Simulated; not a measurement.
# Zn2Bi2B2, PBE: a self-consistent calculation at fixed positions

Program: an electronic-structure code (development build), plane waves with its own PAW datasets. The cell is a known structure type with other elements put in, at an estimated volume. It was generated, and needn't be a real material.

## Input

Lengths are in Å, energies in eV and positions fractional. Keys for the starting density, mixing and convergence are left out.

```yaml
crystal:
  lattice:
    - [4.071481, 0.0, 0.0]
    - [-2.035741, 3.526008, 0.0]
    - [0.0, 0.0, 8.244728]
  atoms:
    - { symbol: Zn, position: [0.3333, 0.6667, 0.75] }
    - { symbol: Zn, position: [0.6666, 0.3333, 0.25] }
    - { symbol: Bi, position: [0.3333, 0.6667, 0.25] }
    - { symbol: Bi, position: [0.6666, 0.3333, 0.75] }
    - { symbol: B, position: [0.0, 0.0, 0.0] }
    - { symbol: B, position: [0.0, 0.0, 0.5] }
kpoints:
  mp_grid: { grid: [5, 5, 3], shift: [0.0, 0.0, 0.0] }
magnetization:
  spin_polarized: false
scf:
  occupations: { method: fermi_dirac }
  lower_state_search: "off"
hamiltonian:
  pseudopotentials: { kind: paw }
  xc: pbe
basis:
  ecutwfc: 420
```

## Result

- Free energy: -31731.5977 eV per cell, -5288.5996 eV per atom (its zero depends on the PAW datasets)
- Energy extrapolated to zero smearing: -31731.5671 eV per cell
- Valence electrons: 60
- k-points at the start of the run: 18
- Spin: not polarised

Electrons near each atom are the smooth valence density's integral over a sphere (radii in Å: Zn 1.40, Bi 1.40, B 1.15). The spheres may overlap, only waves up to 11 Å⁻¹ are summed, and the values aren't ionic charges.

| Atom | Electrons |
|---|---|
| Zn 1 | 11.80 |
| Zn 2 | 11.80 |
| Bi 3 | 13.13 |
| Bi 4 | 13.13 |
| B 5 | 2.02 |
| B 6 | 2.02 |

Long-wave Fourier components of the smooth valence density, as its integral over the cell times exp(-iG·r), in electrons:

| h k l | d, Å | Re | Im |
|---|---|---|---|
| 0 0 2 | 4.122 | -36.4 | 0.00 |
| 0 1 0 | 3.526 | -15.2 | 0.00 |
| 1 0 0 | 3.526 | -15.2 | -0.01 |
| 1 -1 0 | 3.526 | -15.2 | -0.01 |
| 0 1 1 | 3.242 | -0.40 | 0.00 |
| 0 1 -1 | 3.242 | 0.40 | 0.00 |
| 1 0 1 | 3.242 | 0.40 | 0.00 |
| 1 0 -1 | 3.242 | -0.40 | 0.00 |
| 1 -1 1 | 3.242 | -0.40 | 0.00 |
| 1 -1 -1 | 3.242 | 0.40 | 0.00 |
| 0 1 2 | 2.679 | 16.7 | 0.00 |
| 0 1 -2 | 2.679 | 16.7 | 0.00 |
| 1 0 2 | 2.679 | 16.7 | 0.00 |
| 1 0 -2 | 2.679 | 16.7 | 0.00 |

This state isn't known to be the ground state.
